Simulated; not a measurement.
# S8Tl6Ta2, PBE: a self-consistent calculation at fixed positions

Program: an electronic-structure code (development build), plane waves with its own PAW datasets. The cell is a known structure type with other elements put in, then strained and with its atoms displaced. It was generated, and needn't be a real material.

## Input

Lengths are in Å, energies in eV and positions fractional. Keys for the starting density, mixing and convergence are left out.

```yaml
crystal:
  lattice:
    - [5.745863, 0.002519, 0.003998]
    - [2.868806, -9.372419, -0.131287]
    - [-0.005347, -0.108842, -7.787329]
  atoms:
    - { symbol: S, position: [0.851572, 0.775985, 0.010421] }
    - { symbol: S, position: [0.855085, 0.783987, 0.491149] }
    - { symbol: S, position: [0.637917, 0.222786, 0.998773] }
    - { symbol: S, position: [0.637728, 0.221875, 0.503973] }
    - { symbol: S, position: [0.458509, 0.582807, 0.742886] }
    - { symbol: S, position: [0.061736, 0.410632, 0.249736] }
    - { symbol: S, position: [0.286083, 0.984287, 0.749363] }
    - { symbol: S, position: [0.259934, 0.000262, 0.242267] }
    - { symbol: Tl, position: [0.100759, 0.785132, 0.748188] }
    - { symbol: Tl, position: [0.90158, 0.212877, 0.251715] }
    - { symbol: Tl, position: [0.539104, 0.002687, 0.007781] }
    - { symbol: Tl, position: [0.549094, 0.999711, 0.502734] }
    - { symbol: Tl, position: [0.075683, 0.360715, 0.75538] }
    - { symbol: Tl, position: [0.447759, 0.634535, 0.245758] }
    - { symbol: Ta, position: [0.60877, 0.776237, 0.76383] }
    - { symbol: Ta, position: [0.388688, 0.222407, 0.251194] }
kpoints:
  mp_grid: { grid: [4, 2, 3], shift: [0.0, 0.0, 0.0] }
magnetization:
  spin_polarized: false
scf:
  occupations: { method: fermi_dirac }
  lower_state_search: "off"
hamiltonian:
  pseudopotentials: { kind: paw }
  xc: pbe
basis:
  ecutwfc: 420
```

## Result

- Free energy: -95739.3330 eV per cell, -5983.7083 eV per atom (its zero depends on the PAW datasets)
- Energy extrapolated to zero smearing: -95739.0882 eV per cell
- Valence electrons: 152
- k-points at the start of the run: 14
- Spin: not polarised

Electrons near each atom are the smooth valence density's integral over a sphere (radii in Å: S 1.32, Tl 1.40, Ta 1.40). The spheres may overlap, only waves up to 11 Å⁻¹ are summed, and the values aren't ionic charges.

| Atom | Electrons |
|---|---|
| S 1 | 5.48 |
| S 2 | 5.47 |
| S 3 | 5.48 |
| S 4 | 5.49 |
| S 5 | 5.41 |
| S 6 | 5.51 |
| S 7 | 5.59 |
| S 8 | 5.50 |
| Tl 9 | 11.68 |
| Tl 10 | 11.69 |
| Tl 11 | 11.71 |
| Tl 12 | 11.73 |
| Tl 13 | 11.11 |
| Tl 14 | 11.11 |
| Ta 15 | 11.54 |
| Ta 16 | 11.57 |

Long-wave Fourier components of the smooth valence density, as the integral over the cell of the density times exp(-iG·r), in electrons:

| h k l | d, Å | Re | Im |
|---|---|---|---|
| 0 1 0 | 9.371 | 23.3 | -0.04 |
| 0 0 1 | 7.785 | 1.33 | -0.92 |
| 0 1 1 | 6.073 | -30.8 | 0.11 |
| 0 1 -1 | 5.907 | 30.1 | 1.21 |
| 1 0 0 | 5.495 | -21.6 | -0.19 |
| 1 1 0 | 5.492 | -21.7 | -0.58 |
| 0 2 0 | 4.685 | -22.4 | 0.48 |
| 1 0 -1 | 4.510 | -1.01 | -8.88 |
| 1 1 1 | 4.503 | -2.05 | -9.66 |
| 1 1 -1 | 4.473 | -0.49 | 6.45 |
| 1 0 1 | 4.469 | -0.45 | 8.12 |
| 1 -1 0 | 4.231 | -14.9 | 13.0 |
| 1 2 0 | 4.227 | -16.3 | 12.5 |
| 0 2 1 | 4.065 | -25.6 | -0.57 |

This state isn't known to be the ground state.
